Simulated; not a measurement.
# Sc2Ce2Si2, a composed functional: a self-consistent calculation at fixed positions

Program: an electronic-structure code (development build), plane waves with its own PAW datasets. The cell is a slab in vacuum. It was generated, and needn't be a real material.

## Input

Lengths are in Å, energies in eV and positions fractional. Keys for the starting density, mixing and convergence are left out.

```yaml
crystal:
  lattice:
    - [4.174661, 0.0, 0.0]
    - [0.003089, -4.184858, 0.0]
    - [0.0, 0.0, 23.06618329]
  atoms:
    - { symbol: Sc, position: [0.419442, 0.913033, 0.6209198] }
    - { symbol: Sc, position: [0.941523, 0.468058, 0.63149517] }
    - { symbol: Ce, position: [0.453632, 0.42975, 0.40963982] }
    - { symbol: Ce, position: [0.898418, 0.913803, 0.51184872] }
    - { symbol: Si, position: [0.49333, 0.408197, 0.54570846] }
    - { symbol: Si, position: [0.898916, 0.956387, 0.36850483] }
kpoints:
  mp_grid: { grid: [4, 4, 1], shift: [0.5, 0.0, 0.0] }
magnetization:
  spin_polarized: false
scf:
  occupations: { method: methfessel_paxton, width: 0.0237 }
  lower_state_search: standard
hamiltonian:
  pseudopotentials: { kind: paw }
  xc: { exchange: r2scan, correlation: pbe }
efield:
  axis: 3
  dipole_correction: true
basis:
  ecutwfc: 500
```

## Result

- Free energy: -18735.7174 eV per cell, -3122.6196 eV per atom (its zero depends on the PAW datasets)
- Energy extrapolated to zero smearing: -18735.7177 eV per cell
- Valence electrons: 54
- k-points at the start of the run: 8
- Spin: not polarised

Electrons near each atom are the smooth valence density's integral over a sphere (radii in Å: Sc 1.40, Ce 1.40, Si 1.40). The spheres may overlap, only waves up to 11 Å⁻¹ are summed, and the values aren't ionic charges.

| Atom | Electrons |
|---|---|
| Sc 1 | 9.58 |
| Sc 2 | 9.49 |
| Ce 3 | 9.24 |
| Ce 4 | 9.37 |
| Si 5 | 3.54 |
| Si 6 | 3.06 |

Long-wave Fourier components of the smooth valence density, as its integral over the cell times exp(-iG·r), in electrons:

| h k l | d, Å | Re | Im |
|---|---|---|---|
| 0 0 1 | 23.066 | -43.3 | 8.22 |
| 0 0 2 | 11.533 | 18.2 | -10.8 |
| 0 0 3 | 7.689 | 6.06 | 6.41 |
| 0 0 4 | 5.766 | -17.1 | 1.43 |
| 0 0 5 | 4.613 | 12.7 | -7.06 |
| 0 1 0 | 4.185 | -0.95 | 2.56 |
| 1 0 0 | 4.175 | -1.17 | 2.51 |
| 0 1 1 | 4.118 | -2.76 | -1.59 |
| 0 1 -1 | 4.118 | 2.66 | -2.92 |
| 1 0 1 | 4.108 | 1.18 | 0.10 |
| 1 0 -1 | 4.108 | 0.82 | -5.09 |
| 0 1 2 | 3.934 | 6.84 | -0.78 |
| 0 1 -2 | 3.934 | -1.85 | 3.95 |
| 1 0 2 | 3.925 | -0.06 | -1.49 |

This state isn't known to be the ground state.
